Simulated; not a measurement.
# Se4Cm2, r2SCAN +U with spin-orbit coupling: a self-consistent calculation at fixed positions

Program: an electronic-structure code (development build), plane waves with its own PAW datasets. The cell matches entry 9008340 of the Crystallography Open Database, at 1.036 times its volume per atom.

## Input

Lengths are in Å, energies in eV and positions fractional. Keys for the starting density, mixing and convergence are left out.

```yaml
crystal:
  lattice:
    - [4.144252, 0.0, 0.0]
    - [0.0, 4.144252, 0.0]
    - [0.0, 0.0, 8.46759]
  atoms:
    - { symbol: Se, position: [0.0, 0.0, 0.0] }
    - { symbol: Se, position: [0.5, 0.5, 0.0] }
    - { symbol: Se, position: [0.5, 0.0, 0.63] }
    - { symbol: Se, position: [0.0, 0.5, 0.37] }
    - { symbol: Cm, position: [0.5, 0.0, 0.27] }
    - { symbol: Cm, position: [0.0, 0.5, 0.73] }
kpoints:
  mp_grid: { grid: [4, 4, 2], shift: [0.5, 0.5, 0.5] }
magnetization:
  noncollinear: true
  spin_orbit: true
scf:
  occupations: { method: fermi_dirac }
hamiltonian:
  pseudopotentials: { kind: paw_fr }
  xc: r2scan
  hubbard:
    projectors: all-electron-ortho-atomic
    sites: [{ species: Cm, l: f, u: 5.29, j: 0.8 }]
basis:
  ecutwfc: 500
```

## Result

- Free energy: -54251.0442 eV per cell, -9041.8407 eV per atom (its zero depends on the PAW datasets)
- Energy extrapolated to zero smearing: -54250.9163 eV per cell
- Valence electrons: 100
- k-points at the start of the run: 16 (the crystal's symmetry wasn't imposed)
- Spin: spinor wavefunctions, with every site's spin moment under 0.01 μB

Electrons near each atom are the smooth valence density's integral over a sphere (radii in Å: Se 1.40, Cm 1.40). The spheres may overlap, only waves up to 11 Å⁻¹ are summed, and the values aren't ionic charges.

| Atom | Electrons |
|---|---|
| Se 1 | 14.97 |
| Se 2 | 14.98 |
| Se 3 | 15.13 |
| Se 4 | 15.13 |
| Cm 5 | 15.27 |
| Cm 6 | 15.27 |

Eigenvalues of the Hubbard occupation matrices (spin and orbital together):

- Cm 5 5f: 0.01 0.01 0.01 0.01 0.02 0.02 0.56 0.56 1.00 1.00 1.00 1.00 1.00 1.00
- Cm 6 5f: 0.01 0.01 0.01 0.01 0.02 0.02 0.56 0.56 1.00 1.00 1.00 1.00 1.00 1.00

Long-wave Fourier components of the smooth valence density, as its integral over the cell times exp(-iG·r), in electrons:

| h k l | d, Å | Re | Im |
|---|---|---|---|
| 0 0 1 | 8.468 | 5.37 | 0.00 |
| 0 0 2 | 4.234 | -0.04 | 0.00 |
| 0 1 1 | 3.722 | 0.00 | -4.73 |
| 0 1 -1 | 3.722 | 0.00 | 4.73 |
| 1 0 1 | 3.722 | 0.00 | 4.73 |
| 1 0 -1 | 3.722 | 0.00 | -4.73 |
| 0 1 2 | 2.962 | 0.00 | -17.0 |
| 0 1 -2 | 2.962 | 0.00 | 17.0 |
| 1 0 2 | 2.962 | 0.00 | 17.0 |
| 1 0 -2 | 2.962 | 0.00 | -17.0 |
| 1 1 0 | 2.930 | -18.7 | 0.00 |
| 1 -1 0 | 2.930 | -18.7 | 0.00 |
| 0 0 3 | 2.822 | 43.4 | 0.00 |
| 1 1 1 | 2.769 | 37.0 | 0.00 |

A later search on this cell and these settings reached a state 1278 meV per atom lower, so the state above isn't the ground state. An open f shell has many self-consistent states, and a run often ends in a higher one.
